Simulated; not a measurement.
# CaS6Pd, r2SCAN: a self-consistent calculation at fixed positions

Program: an electronic-structure code (development build), plane waves with its own PAW datasets. The cell is a known structure type with other elements put in, at an estimated volume. It was generated, and needn't be a real material.

## Input

Lengths are in Å, energies in eV and positions fractional. Keys for the starting density, mixing and convergence are left out.

```yaml
crystal:
  lattice:
    - [3.028301, 5.24517, 0.0]
    - [-3.028301, 5.24517, 0.0]
    - [-3.028301, 1.748386, 5.675387]
  atoms:
    - { symbol: Ca, position: [0.5, 0.0, 0.5] }
    - { symbol: S, position: [0.249, 0.846, 0.79] }
    - { symbol: S, position: [0.905, 0.459, 0.79] }
    - { symbol: S, position: [0.636, 0.115, 0.79] }
    - { symbol: S, position: [0.751, 0.154, 0.21] }
    - { symbol: S, position: [0.095, 0.541, 0.21] }
    - { symbol: S, position: [0.364, 0.885, 0.21] }
    - { symbol: Pd, position: [0.0, 0.0, 0.0] }
kpoints:
  mp_grid: { grid: [4, 4, 3], shift: [0.0, 0.0, 0.0] }
magnetization:
  spin_polarized: false
scf:
  occupations: { method: fermi_dirac }
  lower_state_search: "off"
hamiltonian:
  pseudopotentials: { kind: paw }
  xc: r2scan
basis:
  ecutwfc: 500
```

## Result

- Free energy: -14238.8575 eV per cell, -1779.8572 eV per atom (its zero depends on the PAW datasets)
- Energy extrapolated to zero smearing: -14238.6790 eV per cell
- Valence electrons: 64
- k-points at the start of the run: 26
- Spin: not polarised

Electrons near each atom are the smooth valence density's integral over a sphere (radii in Å: Ca 1.40, S 1.32, Pd 1.40). The spheres may overlap, only waves up to 11 Å⁻¹ are summed, and the values aren't ionic charges.

| Atom | Electrons |
|---|---|
| Ca 1 | 8.76 |
| S 2 | 5.20 |
| S 3 | 5.20 |
| S 4 | 5.20 |
| S 5 | 5.20 |
| S 6 | 5.20 |
| S 7 | 5.20 |
| Pd 8 | 18.30 |

Long-wave Fourier components of the smooth valence density, as its integral over the cell times exp(-iG·r), in electrons:

| h k l | d, Å | Re | Im |
|---|---|---|---|
| 0 0 1 | 5.675 | 14.6 | 0.00 |
| 1 1 0 | 5.013 | 8.85 | 0.00 |
| 0 1 1 | 5.013 | 8.85 | 0.00 |
| 1 0 0 | 5.013 | 8.85 | 0.00 |
| 0 1 0 | 4.466 | 24.5 | 0.00 |
| 1 0 -1 | 4.466 | 24.5 | 0.00 |
| 1 1 1 | 4.466 | 24.5 | 0.00 |
| 1 1 -1 | 3.305 | 16.8 | 0.00 |
| 0 1 2 | 3.305 | 16.8 | 0.00 |
| 1 0 1 | 3.305 | 16.8 | 0.00 |
| 1 2 1 | 3.028 | 9.94 | 0.00 |
| 1 -1 -1 | 3.028 | 9.94 | 0.00 |
| 2 1 0 | 3.028 | 9.94 | 0.00 |
| 1 1 2 | 2.856 | 5.67 | 0.00 |

This state isn't known to be the ground state.
